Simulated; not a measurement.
# S7CsP2In, PBE: a self-consistent calculation at fixed positions

Program: an electronic-structure code (development build), plane waves with its own PAW datasets. The cell is a known structure type with other elements put in, at an estimated volume. It was generated, and needn't be a real material.

## Input

Lengths are in Å, energies in eV and positions fractional. Keys for the starting density, mixing and convergence are left out.

```yaml
crystal:
  lattice:
    - [4.500805, 5.127223, 0.0]
    - [4.500805, -5.127223, 0.0]
    - [1.005704, 0.0, -6.417924]
  atoms:
    - { symbol: S, position: [0.7083, 0.6281, 0.296] }
    - { symbol: S, position: [0.3719, 0.2917, 0.704] }
    - { symbol: S, position: [0.8905, 0.5137, 0.824] }
    - { symbol: S, position: [0.4863, 0.1095, 0.176] }
    - { symbol: Cs, position: [0.916, 0.084, 0.5] }
    - { symbol: P, position: [0.9627, 0.6395, 0.0868] }
    - { symbol: P, position: [0.3605, 0.0373, 0.9132] }
    - { symbol: In, position: [0.5, 0.5, 0.0] }
    - { symbol: S, position: [0.0375, 0.9625, 0.0] }
    - { symbol: S, position: [0.1772, 0.5294, 0.2538] }
    - { symbol: S, position: [0.4706, 0.8228, 0.7462] }
kpoints:
  mp_grid: { grid: [3, 3, 3], shift: [0.0, 0.0, 0.5] }
magnetization:
  spin_polarized: false
scf:
  occupations: { method: fermi_dirac }
  lower_state_search: "off"
hamiltonian:
  pseudopotentials: { kind: paw }
  xc: pbe
basis:
  ecutwfc: 420
```

## Result

- Free energy: -19100.1441 eV per cell, -1736.3767 eV per atom (its zero depends on the PAW datasets)
- Energy extrapolated to zero smearing: -19100.1441 eV per cell
- Valence electrons: 74
- k-points at the start of the run: 10
- Spin: not polarised

Electrons near each atom are the smooth valence density's integral over a sphere (radii in Å: S 1.32, Cs 1.40, P 1.39, In 1.40). The spheres may overlap, only waves up to 11 Å⁻¹ are summed, and the values aren't ionic charges.

| Atom | Electrons |
|---|---|
| S 1 | 5.37 |
| S 2 | 5.37 |
| S 3 | 5.36 |
| S 4 | 5.36 |
| Cs 5 | 6.69 |
| P 6 | 5.28 |
| P 7 | 5.28 |
| In 8 | 11.31 |
| S 9 | 5.40 |
| S 10 | 5.37 |
| S 11 | 5.37 |

Long-wave Fourier components of the smooth valence density, as the integral over the cell of the density times exp(-iG·r), in electrons:

| h k l | d, Å | Re | Im |
|---|---|---|---|
| 0 1 0 | 6.718 | -7.78 | 1.24 |
| 1 0 0 | 6.718 | -7.78 | -1.24 |
| 0 0 1 | 6.418 | 17.4 | 0.00 |
| 1 -1 0 | 5.127 | 10.2 | -6.35 |
| 0 1 1 | 4.938 | -6.38 | 8.24 |
| 1 0 1 | 4.938 | -6.38 | -8.24 |
| 1 1 0 | 4.447 | 0.85 | 0.00 |
| 0 1 -1 | 4.391 | -11.2 | 0.49 |
| 1 0 -1 | 4.391 | -11.2 | -0.49 |
| 1 -1 1 | 4.006 | 4.09 | -11.2 |
| 1 -1 -1 | 4.006 | 4.09 | -11.2 |
| 1 1 1 | 3.953 | 9.38 | 0.00 |
| 1 1 -1 | 3.416 | -1.73 | 0.00 |
| 0 2 0 | 3.359 | 15.9 | -8.37 |

This state isn't known to be the ground state.
